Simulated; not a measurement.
# Zr2O4Co2, LDA +U: a self-consistent calculation at fixed positions

Program: an electronic-structure code (development build), plane waves with its own PAW datasets. The cell is a known structure type with other elements put in, then strained and with its atoms displaced. It was generated, and needn't be a real material.

## Input

Lengths are in Å, energies in eV and positions fractional. Keys for the starting density, mixing and convergence are left out.

```yaml
crystal:
  lattice:
    - [1.632874, 2.738835, -0.015002]
    - [-1.633034, 2.738927, -0.01381]
    - [-0.003844, -0.053603, 10.40787]
  atoms:
    - { symbol: Zr, position: [0.001124, 0.001021, 0.996234] }
    - { symbol: Zr, position: [0.004146, 0.001576, 0.502635] }
    - { symbol: O, position: [0.343086, 0.311759, 0.08929] }
    - { symbol: O, position: [0.683663, 0.657447, 0.593692] }
    - { symbol: O, position: [0.345894, 0.325542, 0.405905] }
    - { symbol: O, position: [0.674719, 0.664012, 0.909565] }
    - { symbol: Co, position: [0.317044, 0.352629, 0.24344], spin: 3.0 }
    - { symbol: Co, position: [0.691989, 0.653284, 0.749748], spin: -3.0 }
kpoints:
  mp_grid: { grid: [6, 6, 2], shift: [0.0, 0.0, 0.0] }
magnetization:
  spin_polarized: true
scf:
  occupations: { method: fermi_dirac }
hamiltonian:
  pseudopotentials: { kind: paw }
  xc: lda
  hubbard:
    projectors: all-electron-ortho-atomic
    sites: [{ species: Co, l: d, u_eff: 6.13 }]
    double_counting: amf
basis:
  ecutwfc: 420
```

## Result

- Free energy: -20509.2631 eV per cell, -2563.6579 eV per atom (its zero depends on the PAW datasets)
- Energy extrapolated to zero smearing: -20509.2294 eV per cell
- Valence electrons: 82
- k-points at the start of the run: 40
- Spin: collinear
- Total spin moment of the cell: about 0.0 μB

Electrons near each atom are the smooth valence density's integral over a sphere (radii in Å: Zr 1.40, O 0.95, Co 1.39). The spheres may overlap, only waves up to 11 Å⁻¹ are summed, and the values aren't ionic charges. The spin moments are the program's own, from other spheres that don't overlap.

| Atom | Electrons | Spin moment, μB |
|---|---|---|
| Zr 1 | 10.79 | 0.01 |
| Zr 2 | 10.66 | 0.00 |
| O 3 | 6.04 | 0.01 |
| O 4 | 6.02 | -0.01 |
| O 5 | 5.93 | 0.01 |
| O 6 | 6.01 | -0.01 |
| Co 7 | 18.15 | 0.56 |
| Co 8 | 18.21 | -0.57 |

Long-wave Fourier components of the smooth valence density, as its integral over the cell times exp(-iG·r), in electrons:

| h k l | d, Å | Re | Im |
|---|---|---|---|
| 0 0 1 | 10.407 | 0.81 | 0.48 |
| 0 0 2 | 5.204 | -3.41 | -1.12 |
| 0 0 3 | 3.469 | -0.89 | 0.70 |
| 0 1 0 | 2.805 | -11.3 | -0.35 |
| 1 0 0 | 2.805 | -6.73 | 0.72 |
| 1 1 0 | 2.739 | -10.7 | 0.40 |
| 1 0 -1 | 2.712 | 29.5 | -1.92 |
| 0 1 -1 | 2.712 | 27.3 | -0.51 |
| 0 1 1 | 2.705 | -27.1 | -0.41 |
| 1 0 1 | 2.704 | -30.2 | 0.92 |
| 1 1 -1 | 2.655 | -28.1 | 1.18 |
| 1 1 1 | 2.642 | 26.9 | -0.46 |
| 0 0 4 | 2.602 | 22.4 | 2.03 |
| 1 0 -2 | 2.475 | 15.3 | -0.43 |

This state isn't known to be the ground state.
